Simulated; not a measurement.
# Hg4Br4Cu4S4, r2SCAN: a self-consistent calculation at fixed positions

Program: an electronic-structure code (development build), plane waves with its own PAW datasets. The cell is a known structure type with other elements put in, at an estimated volume. It was generated, and needn't be a real material.

## Input

Lengths are in Å, energies in eV and positions fractional. Keys for the starting density, mixing and convergence are left out.

```yaml
crystal:
  lattice:
    - [9.301999, 0.0, 0.0]
    - [0.0, 4.493845, 0.0]
    - [0.0, 0.0, 9.087961]
  atoms:
    - { symbol: Hg, position: [0.25, 0.5, 0.76843] }
    - { symbol: Hg, position: [0.75, 0.5, 0.23157] }
    - { symbol: Br, position: [0.25, 0.0, 0.984] }
    - { symbol: Br, position: [0.75, 0.0, 0.016] }
    - { symbol: Br, position: [0.25, 0.0, 0.4843] }
    - { symbol: Br, position: [0.75, 0.0, 0.5157] }
    - { symbol: Cu, position: [0.0768, 0.0, 0.2061] }
    - { symbol: Cu, position: [0.4232, 0.0, 0.2061] }
    - { symbol: Cu, position: [0.5768, 0.0, 0.7939] }
    - { symbol: Cu, position: [0.9232, 0.0, 0.7939] }
    - { symbol: S, position: [0.0058, 0.5, 0.7497] }
    - { symbol: S, position: [0.4942, 0.5, 0.7497] }
    - { symbol: S, position: [0.5058, 0.5, 0.2503] }
    - { symbol: S, position: [0.9942, 0.5, 0.2503] }
    - { symbol: Hg, position: [0.0, 0.5, 0.5] }
    - { symbol: Hg, position: [0.5, 0.5, 0.5] }
kpoints:
  mp_grid: { grid: [2, 4, 2], shift: [0.0, 0.0, 0.0] }
magnetization:
  spin_polarized: false
scf:
  occupations: { method: fermi_dirac }
  lower_state_search: "off"
hamiltonian:
  pseudopotentials: { kind: paw }
  xc: r2scan
basis:
  ecutwfc: 500
```

## Result

- Free energy: -96635.1836 eV per cell, -6039.6990 eV per atom (its zero depends on the PAW datasets)
- Energy extrapolated to zero smearing: -96635.1834 eV per cell
- Valence electrons: 208
- k-points at the start of the run: 12
- Spin: not polarised

Electrons near each atom are the smooth valence density's integral over a sphere (radii in Å: Hg 1.40, Br 1.40, Cu 1.40, S 1.32). The spheres may overlap, only waves up to 11 Å⁻¹ are summed, and the values aren't ionic charges.

| Atom | Electrons |
|---|---|
| Hg 1 | 18.79 |
| Hg 2 | 18.79 |
| Br 3 | 6.10 |
| Br 4 | 6.10 |
| Br 5 | 6.09 |
| Br 6 | 6.09 |
| Cu 7 | 18.27 |
| Cu 8 | 18.27 |
| Cu 9 | 18.27 |
| Cu 10 | 18.27 |
| S 11 | 5.60 |
| S 12 | 5.60 |
| S 13 | 5.60 |
| S 14 | 5.60 |
| Hg 15 | 18.79 |
| Hg 16 | 18.79 |

Long-wave Fourier components of the smooth valence density, as the integral over the cell of the density times exp(-iG·r), in electrons:

| h k l | d, Å | Re | Im |
|---|---|---|---|
| 0 0 1 | 9.088 | -13.4 | 0.00 |
| 1 0 1 | 6.500 | 4.35 | 0.00 |
| 1 0 -1 | 6.500 | -4.35 | 0.00 |
| 2 0 0 | 4.651 | 35.6 | 0.00 |
| 0 0 2 | 4.544 | -53.8 | 0.00 |
| 0 1 0 | 4.494 | 5.65 | 0.00 |
| 2 0 1 | 4.140 | -24.0 | 0.00 |
| 2 0 -1 | 4.140 | -24.0 | 0.00 |
| 1 0 2 | 4.083 | -5.45 | 0.00 |
| 1 0 -2 | 4.083 | 5.45 | 0.00 |
| 0 1 1 | 4.028 | 44.3 | 0.00 |
| 0 1 -1 | 4.028 | 44.3 | 0.00 |
| 1 1 1 | 3.696 | -57.3 | 0.00 |
| 1 1 -1 | 3.696 | 57.3 | 0.00 |

This state isn't known to be the ground state.
